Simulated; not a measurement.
# ScPd3B, PBE with spin-orbit coupling: a self-consistent calculation at fixed positions

Program: an electronic-structure code (development build), plane waves with its own PAW datasets. The cell is a known structure type with other elements put in, at an estimated volume. It was generated, and needn't be a real material.

## Input

Lengths are in Å, energies in eV and positions fractional. Keys for the starting density, mixing and convergence are left out.

```yaml
crystal:
  lattice:
    - [4.168656, 0.0, 0.0]
    - [0.0, 4.168656, 0.0]
    - [0.0, 0.0, 4.168656]
  atoms:
    - { symbol: Sc, position: [0.0, 0.0, 0.0] }
    - { symbol: Pd, position: [0.0, 0.5, 0.5] }
    - { symbol: Pd, position: [0.5, 0.0, 0.5] }
    - { symbol: Pd, position: [0.5, 0.5, 0.0] }
    - { symbol: B, position: [0.5, 0.5, 0.5] }
kpoints:
  mp_grid: { grid: [4, 4, 4], shift: [0.5, 0.5, 0.5] }
magnetization:
  noncollinear: true
  spin_orbit: true
scf:
  occupations: { method: fermi_dirac }
hamiltonian:
  pseudopotentials: { kind: paw_fr }
  xc: pbe
basis:
  ecutwfc: 420
```

## Result

- Free energy: -23219.2221 eV per cell, -4643.8444 eV per atom (its zero depends on the PAW datasets)
- Energy extrapolated to zero smearing: -23219.1611 eV per cell
- Valence electrons: 68
- k-points at the start of the run: 4
- Spin: spinor wavefunctions, with every site's spin moment under 0.01 μB

Electrons near each atom are the smooth valence density's integral over a sphere (radii in Å: Sc 1.40, Pd 1.40, B 1.15). The spheres may overlap, only waves up to 11 Å⁻¹ are summed, and the values aren't ionic charges.

| Atom | Electrons |
|---|---|
| Sc 1 | 9.42 |
| Pd 2 | 17.57 |
| Pd 3 | 17.57 |
| Pd 4 | 17.57 |
| B 5 | 3.37 |

Long-wave Fourier components of the smooth valence density, as its integral over the cell times exp(-iG·r), in electrons:

| h k l | d, Å | Re | Im |
|---|---|---|---|
| 0 0 1 | 4.169 | -8.30 | 0.00 |
| 0 1 0 | 4.169 | -8.30 | 0.00 |
| 1 0 0 | 4.169 | -8.30 | 0.00 |
| 0 1 1 | 2.948 | -4.05 | 0.00 |
| 0 1 -1 | 2.948 | -4.05 | 0.00 |
| 1 0 1 | 2.948 | -4.05 | 0.00 |
| 1 0 -1 | 2.948 | -4.05 | 0.00 |
| 1 1 0 | 2.948 | -4.05 | 0.00 |
| 1 -1 0 | 2.948 | -4.05 | 0.00 |
| 1 1 1 | 2.407 | 32.3 | 0.00 |
| 1 1 -1 | 2.407 | 32.3 | 0.00 |
| 1 -1 1 | 2.407 | 32.3 | 0.00 |
| 1 -1 -1 | 2.407 | 32.3 | 0.00 |
| 0 0 2 | 2.084 | 28.3 | 0.00 |

This state isn't known to be the ground state.
